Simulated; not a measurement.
# Cm2O4, PBE +U: a self-consistent calculation at fixed positions

Program: an electronic-structure code (development build), plane waves with its own PAW datasets. The cell is a known structure type with other elements put in, at an estimated volume. It was generated, and needn't be a real material.

## Input

Lengths are in Å, energies in eV and positions fractional. Keys for the starting density, mixing and convergence are left out.

```yaml
crystal:
  lattice:
    - [2.66089576, 2.66089576, 0.0]
    - [-2.66089576, 2.66089576, 0.0]
    - [0.0, 0.0, 5.32179151]
  atoms:
    - { symbol: Cm, position: [0.0, 0.0, 0.0], spin: 6.0 }
    - { symbol: Cm, position: [0.5, 0.5, 0.5], spin: 6.0 }
    - { symbol: O, position: [0.5, 0.0, 0.25] }
    - { symbol: O, position: [0.0, 0.5, 0.75] }
    - { symbol: O, position: [0.5, 0.0, 0.75] }
    - { symbol: O, position: [0.0, 0.5, 0.25] }
kpoints:
  mp_grid: { grid: [5, 5, 4], shift: [0.5, 0.5, 0.5] }
magnetization:
  spin_polarized: true
scf:
  occupations: { method: gaussian, width: 0.0544 }
hamiltonian:
  pseudopotentials: { kind: paw }
  xc: pbe
  hubbard:
    projectors: all-electron-ortho-atomic
    sites: [{ species: Cm, l: f, u_eff: 4.88 }]
basis:
  ecutwfc: 420
```

## Result

- Free energy: -34662.2268 eV per cell, -5777.0378 eV per atom (its zero depends on the PAW datasets)
- Energy extrapolated to zero smearing: -34662.2232 eV per cell
- Valence electrons: 60
- k-points at the start of the run: 12
- Spin: collinear
- Total spin moment of the cell: about 12.0 μB

Electrons near each atom are the smooth valence density's integral over a sphere (radii in Å: Cm 1.40, O 0.95). The spheres may overlap, only waves up to 11 Å⁻¹ are summed, and the values aren't ionic charges. The spin moments are the program's own, from other spheres that don't overlap.

| Atom | Electrons | Spin moment, μB |
|---|---|---|
| Cm 1 | 15.58 | 6.08 |
| Cm 2 | 15.58 | 6.08 |
| O 3 | 5.71 | -0.31 |
| O 4 | 5.71 | -0.31 |
| O 5 | 5.71 | -0.31 |
| O 6 | 5.71 | -0.31 |

Long-wave Fourier components of the smooth valence density, as its integral over the cell times exp(-iG·r), in electrons:

| h k l | d, Å | Re | Im |
|---|---|---|---|
| 0 1 1 | 3.072 | 19.6 | 0.00 |
| 0 1 -1 | 3.072 | 19.6 | 0.00 |
| 1 0 1 | 3.072 | 19.6 | 0.00 |
| 1 0 -1 | 3.072 | 19.6 | 0.00 |
| 1 -1 0 | 2.661 | 0.11 | 0.00 |
| 1 1 0 | 2.661 | 0.11 | 0.00 |
| 0 0 2 | 2.661 | 0.11 | 0.00 |
| 0 2 0 | 1.881 | 20.7 | 0.00 |
| 2 0 0 | 1.881 | 20.7 | 0.00 |
| 1 1 2 | 1.881 | 20.7 | 0.00 |
| 1 1 -2 | 1.881 | 20.7 | 0.00 |
| 1 -1 2 | 1.881 | 20.7 | 0.00 |
| 1 -1 -2 | 1.881 | 20.7 | 0.00 |
| 1 2 1 | 1.605 | 6.54 | 0.00 |

This state isn't known to be the ground state. An open f shell has many self-consistent states, and a run often ends in a higher one.
